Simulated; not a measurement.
# Cu4S8Tm4, r2SCAN: a self-consistent calculation at fixed positions

Program: an electronic-structure code (development build), plane waves with its own PAW datasets. The cell is strained, with displaced atoms. It was generated, and needn't be a real material. It carries a charge of +1 e.

## Input

Lengths are in Å, energies in eV and positions fractional. Keys for the starting density, mixing and convergence are left out.

```yaml
crystal:
  lattice:
    - [13.031145, 0.01761, 0.076583]
    - [0.005231, 3.86305, -0.020668]
    - [0.036123, -0.032819, 6.155951]
  atoms:
    - { symbol: Cu, position: [0.452938, 0.231999, 0.404996] }
    - { symbol: Cu, position: [0.053282, 0.74126, 0.885493] }
    - { symbol: Cu, position: [0.950023, 0.241342, 0.105986] }
    - { symbol: Cu, position: [0.548964, 0.758802, 0.612354] }
    - { symbol: S, position: [0.461335, 0.268739, 0.76795] }
    - { symbol: S, position: [0.043598, 0.753195, 0.253122] }
    - { symbol: S, position: [0.960659, 0.250685, 0.730674] }
    - { symbol: S, position: [0.53973, 0.725366, 0.248573] }
    - { symbol: S, position: [0.290062, 0.266034, 0.219236] }
    - { symbol: S, position: [0.20497, 0.762025, 0.730775] }
    - { symbol: S, position: [0.788634, 0.263059, 0.268978] }
    - { symbol: S, position: [0.707201, 0.743347, 0.763295] }
    - { symbol: Tm, position: [0.138982, 0.256529, 0.501083] }
    - { symbol: Tm, position: [0.359011, 0.737609, 0.975396] }
    - { symbol: Tm, position: [0.633655, 0.251502, 0.99857] }
    - { symbol: Tm, position: [0.861253, 0.758709, 0.514299] }
kpoints:
  mp_grid: { grid: [2, 5, 3], shift: [0.0, 0.5, 0.5] }
magnetization:
  spin_polarized: false
scf:
  occupations: { method: fermi_dirac }
  lower_state_search: standard
hamiltonian:
  pseudopotentials: { kind: paw }
  xc: r2scan
total_charge: 1
basis:
  ecutwfc: 500
```

## Result

- Free energy: -85491.1185 eV per cell, -5343.1949 eV per atom (its zero depends on the PAW datasets)
- Energy extrapolated to zero smearing: -85490.4637 eV per cell
- Valence electrons: 215
- k-points at the start of the run: 16
- Spin: not polarised

Electrons near each atom are the smooth valence density's integral over a sphere (radii in Å: Cu 1.40, S 1.32, Tm 1.40). The spheres may overlap, only waves up to 11 Å⁻¹ are summed, and the values aren't ionic charges.

| Atom | Electrons |
|---|---|
| Cu 1 | 18.60 |
| Cu 2 | 18.73 |
| Cu 3 | 18.56 |
| Cu 4 | 18.74 |
| S 5 | 5.56 |
| S 6 | 5.43 |
| S 7 | 5.50 |
| S 8 | 5.46 |
| S 9 | 5.45 |
| S 10 | 5.60 |
| S 11 | 5.43 |
| S 12 | 5.53 |
| Tm 13 | 20.91 |
| Tm 14 | 20.92 |
| Tm 15 | 20.90 |
| Tm 16 | 20.88 |

Long-wave Fourier components of the smooth valence density, as the integral over the cell of the density times exp(-iG·r), in electrons:

| h k l | d, Å | Re | Im |
|---|---|---|---|
| 1 0 0 | 13.030 | -0.60 | -0.92 |
| 2 0 0 | 6.515 | 43.9 | -2.03 |
| 0 0 1 | 6.155 | -0.95 | 7.53 |
| 1 0 1 | 5.591 | -0.06 | -2.49 |
| 1 0 -1 | 5.540 | -3.39 | 0.53 |
| 2 0 1 | 4.501 | 19.6 | 0.12 |
| 2 0 -1 | 4.448 | -21.2 | -1.31 |
| 3 0 0 | 4.343 | -2.74 | 1.66 |
| 0 1 0 | 3.863 | -0.16 | 0.01 |
| 1 1 0 | 3.706 | 0.31 | 2.71 |
| 1 -1 0 | 3.701 | -0.83 | 1.51 |
| 3 0 1 | 3.569 | 89.7 | 2.80 |
| 3 0 -1 | 3.529 | 85.6 | 2.16 |
| 2 1 0 | 3.327 | -15.6 | -0.38 |

This state isn't known to be the ground state. Spin polarisation was switched off, and a magnetic state may lie much lower.
